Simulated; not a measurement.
# Mo2S4, a composed functional: a self-consistent calculation at fixed positions

Program: an electronic-structure code (development build), plane waves with its own PAW datasets. The cell matches entry 9009144 of the Crystallography Open Database, at 1.028 times its volume per atom.

## Input

Lengths are in Å, energies in eV and positions fractional. Keys for the starting density, mixing and convergence are left out.

```yaml
crystal:
  lattice:
    - [3.18924156, 0.0, 0.0]
    - [-1.59462078, 2.76196756, 0.0]
    - [0.0, 0.0, 12.40720322]
  atoms:
    - { symbol: Mo, position: [0.33333, 0.66667, 0.25] }
    - { symbol: Mo, position: [0.66666, 0.33333, 0.75] }
    - { symbol: S, position: [0.33333, 0.66667, 0.629] }
    - { symbol: S, position: [0.66666, 0.33333, 0.129] }
    - { symbol: S, position: [0.33333, 0.66667, 0.871] }
    - { symbol: S, position: [0.66667, 0.33334, 0.371] }
kpoints:
  mp_grid: { grid: [6, 6, 2], shift: [0.0, 0.0, 0.5] }
magnetization:
  spin_polarized: false
scf:
  occupations: { method: fermi_dirac }
  lower_state_search: "off"
hamiltonian:
  pseudopotentials: { kind: paw }
  xc: { exchange: { rpbe: 0.5, rpw86: 0.5 }, correlation: pbesol }
total_charge: -2
basis:
  ecutwfc: 420
```

## Result

- Free energy: -13610.4405 eV per cell, -2268.4067 eV per atom (its zero depends on the PAW datasets)
- Energy extrapolated to zero smearing: -13610.3237 eV per cell
- Valence electrons: 54
- k-points at the start of the run: 7
- Spin: not polarised

Electrons near each atom are the smooth valence density's integral over a sphere (radii in Å: Mo 1.40, S 1.32). The spheres may overlap, only waves up to 11 Å⁻¹ are summed, and the values aren't ionic charges.

| Atom | Electrons |
|---|---|
| Mo 1 | 13.32 |
| Mo 2 | 13.32 |
| S 3 | 5.76 |
| S 4 | 5.76 |
| S 5 | 5.76 |
| S 6 | 5.76 |

Long-wave Fourier components of the smooth valence density, as its integral over the cell times exp(-iG·r), in electrons:

| h k l | d, Å | Re | Im |
|---|---|---|---|
| 0 0 2 | 6.204 | -24.9 | 0.00 |
| 0 0 4 | 3.102 | 5.03 | 0.00 |
| 0 1 0 | 2.762 | -11.8 | 0.00 |
| 1 0 0 | 2.762 | -11.8 | 0.00 |
| 1 -1 0 | 2.762 | -11.8 | 0.00 |
| 0 1 1 | 2.696 | 6.46 | 0.00 |
| 0 1 -1 | 2.696 | -6.46 | 0.00 |
| 1 0 1 | 2.696 | -6.46 | 0.00 |
| 1 0 -1 | 2.696 | 6.46 | 0.00 |
| 1 -1 1 | 2.696 | 6.46 | 0.00 |
| 1 -1 -1 | 2.696 | -6.46 | 0.00 |
| 1 0 2 | 2.523 | 6.48 | 0.00 |
| 1 0 -2 | 2.523 | 6.48 | 0.00 |
| 0 1 2 | 2.523 | 6.48 | 0.00 |

This state isn't known to be the ground state.
